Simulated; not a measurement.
# K6Te6, r2SCAN: a self-consistent calculation at fixed positions

Program: an electronic-structure code (development build), plane waves with its own PAW datasets. The cell matches entry 1532223 of the Crystallography Open Database, at 1.005 times its volume per atom.

## Input

Lengths are in Å, energies in eV and positions fractional. Keys for the starting density, mixing and convergence are left out.

```yaml
crystal:
  lattice:
    - [9.68110938, 0.0, 0.0]
    - [-4.84055469, 8.38408697, 0.0]
    - [0.0, 0.0, 6.48977045]
  atoms:
    - { symbol: K, position: [0.6558, 0.0, 0.0] }
    - { symbol: K, position: [0.3442, 0.3442, 0.0] }
    - { symbol: K, position: [0.0, 0.6558, 0.0] }
    - { symbol: Te, position: [0.0, 0.0, 0.2187] }
    - { symbol: Te, position: [0.0, 0.0, 0.7813] }
    - { symbol: Te, position: [0.3333, 0.6667, 0.2802] }
    - { symbol: Te, position: [0.3334, 0.6667, 0.7198] }
    - { symbol: Te, position: [0.6667, 0.3333, 0.2802] }
    - { symbol: Te, position: [0.6667, 0.3334, 0.7198] }
    - { symbol: K, position: [0.3218, 0.0, 0.5] }
    - { symbol: K, position: [0.6782, 0.6782, 0.5] }
    - { symbol: K, position: [0.0, 0.3218, 0.5] }
kpoints:
  mp_grid: { grid: [2, 2, 3], shift: [0.0, 0.0, 0.0] }
magnetization:
  spin_polarized: false
scf:
  occupations: { method: fermi_dirac }
  lower_state_search: "off"
hamiltonian:
  pseudopotentials: { kind: paw }
  xc: r2scan
basis:
  ecutwfc: 500
```

## Result

- Free energy: -51236.1314 eV per cell, -4269.6776 eV per atom (its zero depends on the PAW datasets)
- Energy extrapolated to zero smearing: -51236.1303 eV per cell
- Valence electrons: 150
- k-points at the start of the run: 6
- Spin: not polarised

Electrons near each atom are the smooth valence density's integral over a sphere (radii in Å: K 1.40, Te 1.40). The spheres may overlap, only waves up to 11 Å⁻¹ are summed, and the values aren't ionic charges.

| Atom | Electrons |
|---|---|
| K 1 | 7.81 |
| K 2 | 7.81 |
| K 3 | 7.81 |
| Te 4 | 14.10 |
| Te 5 | 14.10 |
| Te 6 | 14.09 |
| Te 7 | 14.09 |
| Te 8 | 14.09 |
| Te 9 | 14.09 |
| K 10 | 7.82 |
| K 11 | 7.82 |
| K 12 | 7.82 |

Long-wave Fourier components of the smooth valence density, as its integral over the cell times exp(-iG·r), in electrons:

| h k l | d, Å | Re | Im |
|---|---|---|---|
| 1 0 0 | 8.384 | 0.10 | 0.00 |
| 0 1 0 | 8.384 | 0.10 | 0.00 |
| 1 -1 0 | 8.384 | 0.09 | 0.00 |
| 0 0 1 | 6.490 | -5.17 | 0.00 |
| 0 1 1 | 5.132 | 8.37 | -0.01 |
| 0 1 -1 | 5.132 | 8.38 | 0.01 |
| 1 0 1 | 5.132 | 8.37 | -0.01 |
| 1 0 -1 | 5.132 | 8.38 | 0.01 |
| 1 -1 1 | 5.132 | 8.37 | 0.01 |
| 1 -1 -1 | 5.132 | 8.37 | -0.01 |
| 1 1 0 | 4.841 | 56.3 | -0.02 |
| 1 -2 0 | 4.841 | 56.3 | 0.01 |
| 2 -1 0 | 4.841 | 56.3 | -0.01 |
| 2 0 0 | 4.192 | 0.03 | 0.01 |

This state isn't known to be the ground state.
